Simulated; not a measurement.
# K3DyF5, PBE: a self-consistent calculation at fixed positions

Program: an electronic-structure code (development build), plane waves with its own PAW datasets. The cell is a crystal's, with a point defect. It was generated, and needn't be a real material.

## Input

Lengths are in Å, energies in eV and positions fractional. Keys for the starting density, mixing and convergence are left out.

```yaml
crystal:
  lattice:
    - [0.008242, 4.57339, 4.53707]
    - [4.560855, 0.008235, 4.537077]
    - [4.557304, 4.569846, 0.011785]
  atoms:
    - { symbol: K, position: [0.492879, 0.511435, 0.476874] }
    - { symbol: Dy, position: [0.985881, 0.008247, 0.996452] }
    - { symbol: K, position: [0.250261, 0.250627, 0.251934] }
    - { symbol: K, position: [0.749973, 0.744646, 0.75016] }
    - { symbol: F, position: [0.781745, 0.208796, 0.222318] }
    - { symbol: F, position: [0.217957, 0.763144, 0.773312] }
    - { symbol: F, position: [0.779747, 0.208313, 0.775224] }
    - { symbol: F, position: [0.236205, 0.217631, 0.783987] }
    - { symbol: F, position: [0.772845, 0.784134, 0.205297] }
kpoints:
  mp_grid: { grid: [4, 4, 4], shift: [0.0, 0.0, 0.5] }
magnetization:
  spin_polarized: false
scf:
  occupations: { method: fermi_dirac }
  lower_state_search: "off"
hamiltonian:
  pseudopotentials: { kind: paw }
  xc: pbe
basis:
  ecutwfc: 420
```

## Result

- Free energy: -19267.5786 eV per cell, -2140.8421 eV per atom (its zero depends on the PAW datasets)
- Energy extrapolated to zero smearing: -19267.1926 eV per cell
- Valence electrons: 82
- k-points at the start of the run: 32
- Spin: not polarised

Electrons near each atom are the smooth valence density's integral over a sphere (radii in Å: K 1.40, Dy 1.40, F 0.96). The spheres may overlap, only waves up to 11 Å⁻¹ are summed, and the values aren't ionic charges.

| Atom | Electrons |
|---|---|
| K 1 | 7.90 |
| Dy 2 | 18.78 |
| K 3 | 7.79 |
| K 4 | 7.79 |
| F 5 | 6.78 |
| F 6 | 6.72 |
| F 7 | 6.76 |
| F 8 | 6.73 |
| F 9 | 6.76 |

Long-wave Fourier components of the smooth valence density, as its integral over the cell times exp(-iG·r), in electrons:

| h k l | d, Å | Re | Im |
|---|---|---|---|
| 1 1 1 | 5.266 | 13.2 | 6.88 |
| 0 1 0 | 5.253 | 15.9 | -6.48 |
| 1 0 0 | 5.253 | 14.8 | 7.50 |
| 0 0 1 | 5.248 | 15.9 | 6.02 |
| 1 0 1 | 4.567 | 28.7 | 5.49 |
| 0 1 1 | 4.555 | 16.5 | -0.29 |
| 1 1 0 | 4.531 | 16.3 | 2.28 |
| 1 1 2 | 3.227 | 24.0 | 2.93 |
| 1 -1 0 | 3.224 | 24.9 | 5.44 |
| 2 1 1 | 3.221 | 23.8 | 5.90 |
| 1 2 1 | 3.217 | 13.2 | -0.42 |
| 0 1 -1 | 3.213 | 25.1 | -2.97 |
| 1 0 -1 | 3.208 | 13.6 | 1.03 |
| 2 1 2 | 2.755 | 5.18 | -4.12 |

This state isn't known to be the ground state.
